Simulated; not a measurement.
# NBrH4, PBE: a self-consistent calculation at fixed positions

Program: an electronic-structure code (development build), plane waves with its own PAW datasets. The cell matches entry 1008127 of the Crystallography Open Database, at 0.999 times its volume per atom.

## Input

Lengths are in Å, energies in eV and positions fractional. Keys for the starting density, mixing and convergence are left out.

```yaml
crystal:
  lattice:
    - [3.998119, 0.0, 0.0]
    - [0.0, 3.998119, 0.0]
    - [0.0, 0.0, 3.998119]
  atoms:
    - { symbol: "N", position: [0.0, 0.0, 0.0] }
    - { symbol: Br, position: [0.5, 0.5, 0.5] }
    - { symbol: H, position: [0.148, 0.148, 0.148] }
    - { symbol: H, position: [0.148, 0.852, 0.852] }
    - { symbol: H, position: [0.852, 0.852, 0.148] }
    - { symbol: H, position: [0.852, 0.148, 0.852] }
kpoints:
  mp_grid: { grid: [5, 5, 5], shift: [0.0, 0.0, 0.0] }
magnetization:
  spin_polarized: false
scf:
  occupations: { method: fermi_dirac }
  lower_state_search: "off"
hamiltonian:
  pseudopotentials: { kind: paw }
  xc: pbe
basis:
  ecutwfc: 420
```

## Result

- Free energy: -3233.8298 eV per cell, -538.9716 eV per atom (its zero depends on the PAW datasets)
- Energy extrapolated to zero smearing: -3233.8298 eV per cell
- Valence electrons: 16
- k-points at the start of the run: 10
- Spin: not polarised

Electrons near each atom are the smooth valence density's integral over a sphere (radii in Å: N 1.02, Br 1.40, H 0.66). The spheres may overlap, only waves up to 11 Å⁻¹ are summed, and the values aren't ionic charges.

| Atom | Electrons |
|---|---|
| N 1 | 5.67 |
| Br 2 | 6.11 |
| H 3 | 0.93 |
| H 4 | 0.93 |
| H 5 | 0.93 |
| H 6 | 0.93 |

Long-wave Fourier components of the smooth valence density, as its integral over the cell times exp(-iG·r), in electrons:

| h k l | d, Å | Re | Im |
|---|---|---|---|
| 0 0 1 | 3.998 | 1.25 | 0.00 |
| 0 1 0 | 3.998 | 1.25 | 0.00 |
| 1 0 0 | 3.998 | 1.25 | 0.00 |
| 0 1 1 | 2.827 | 6.61 | 0.00 |
| 0 1 -1 | 2.827 | 6.61 | 0.00 |
| 1 0 1 | 2.827 | 6.61 | 0.00 |
| 1 0 -1 | 2.827 | 6.61 | 0.00 |
| 1 1 0 | 2.827 | 6.61 | 0.00 |
| 1 -1 0 | 2.827 | 6.61 | 0.00 |
| 1 1 1 | 2.308 | 1.67 | 0.84 |
| 1 1 -1 | 2.308 | 1.67 | -0.84 |
| 1 -1 1 | 2.308 | 1.67 | -0.84 |
| 1 -1 -1 | 2.308 | 1.67 | 0.84 |
| 0 0 2 | 1.999 | 2.58 | 0.00 |

This state isn't known to be the ground state.
